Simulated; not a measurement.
# Sc4O, a composed functional: a self-consistent calculation at fixed positions

Program: an electronic-structure code (development build), plane waves with its own PAW datasets. The system is an isolated atom, molecule or cluster in a periodic box.

## Input

Lengths are in Å, energies in eV and positions fractional. Keys for the starting density, mixing and convergence are left out.

```yaml
crystal:
  lattice:
    - [13.072709, 0.0, 0.0]
    - [0.0, 13.459065, 0.0]
    - [0.0, 0.0, 13.283927]
  atoms:
    - { symbol: Sc, position: [0.617663527, 0.628638865, 0.469754992] }
    - { symbol: Sc, position: [0.546163067, 0.371361135, 0.376257229] }
    - { symbol: Sc, position: [0.610051971, 0.416976843, 0.623742771] }
    - { symbol: O, position: [0.538025036, 0.487637485, 0.493191873] }
    - { symbol: Sc, position: [0.382336473, 0.51801523, 0.50583997] }
kpoints:
  mp_grid: { grid: [1, 1, 1], shift: [0.0, 0.0, 0.0] }
magnetization:
  spin_polarized: false
scf:
  occupations: { method: fermi_dirac }
  lower_state_search: "off"
hamiltonian:
  pseudopotentials: { kind: paw }
  xc: { exchange: { rpbe: 0.85, rpw86: 0.15 }, correlation: pbe }
basis:
  ecutwfc: 420
```

## Result

- Free energy: -9131.9800 eV per cell, -1826.3960 eV per atom (its zero depends on the PAW datasets)
- Energy extrapolated to zero smearing: -9131.6708 eV per cell
- Valence electrons: 50
- k-points at the start of the run: 1
- Spin: not polarised

Electrons near each atom are the smooth valence density's integral over a sphere (radii in Å: Sc 1.40, O 0.95). The spheres may overlap, only waves up to 11 Å⁻¹ are summed, and the values aren't ionic charges.

| Atom | Electrons |
|---|---|
| Sc 1 | 9.31 |
| Sc 2 | 9.30 |
| Sc 3 | 9.31 |
| O 4 | 5.67 |
| Sc 5 | 9.39 |

Long-wave Fourier components of the smooth valence density, as its integral over the cell times exp(-iG·r), in electrons:

| h k l | d, Å | Re | Im |
|---|---|---|---|
| 0 1 0 | 13.459 | -40.2 | -4.51 |
| 0 0 1 | 13.284 | -41.9 | -1.84 |
| 1 0 0 | 13.073 | -39.6 | 11.1 |
| 0 1 1 | 9.454 | 33.8 | 1.12 |
| 0 1 -1 | 9.454 | 34.4 | 1.07 |
| 1 1 0 | 9.377 | 33.1 | -2.02 |
| 1 -1 0 | 9.377 | 30.7 | -12.0 |
| 1 0 1 | 9.318 | 32.2 | -5.34 |
| 1 0 -1 | 9.318 | 34.0 | -10.6 |
| 1 1 1 | 7.661 | -24.5 | 3.33 |
| 1 1 -1 | 7.661 | -29.3 | 1.96 |
| 1 -1 1 | 7.661 | -27.0 | 4.22 |
| 1 -1 -1 | 7.661 | -27.2 | 9.19 |
| 0 2 0 | 6.729 | 18.9 | 6.86 |

This state isn't known to be the ground state.
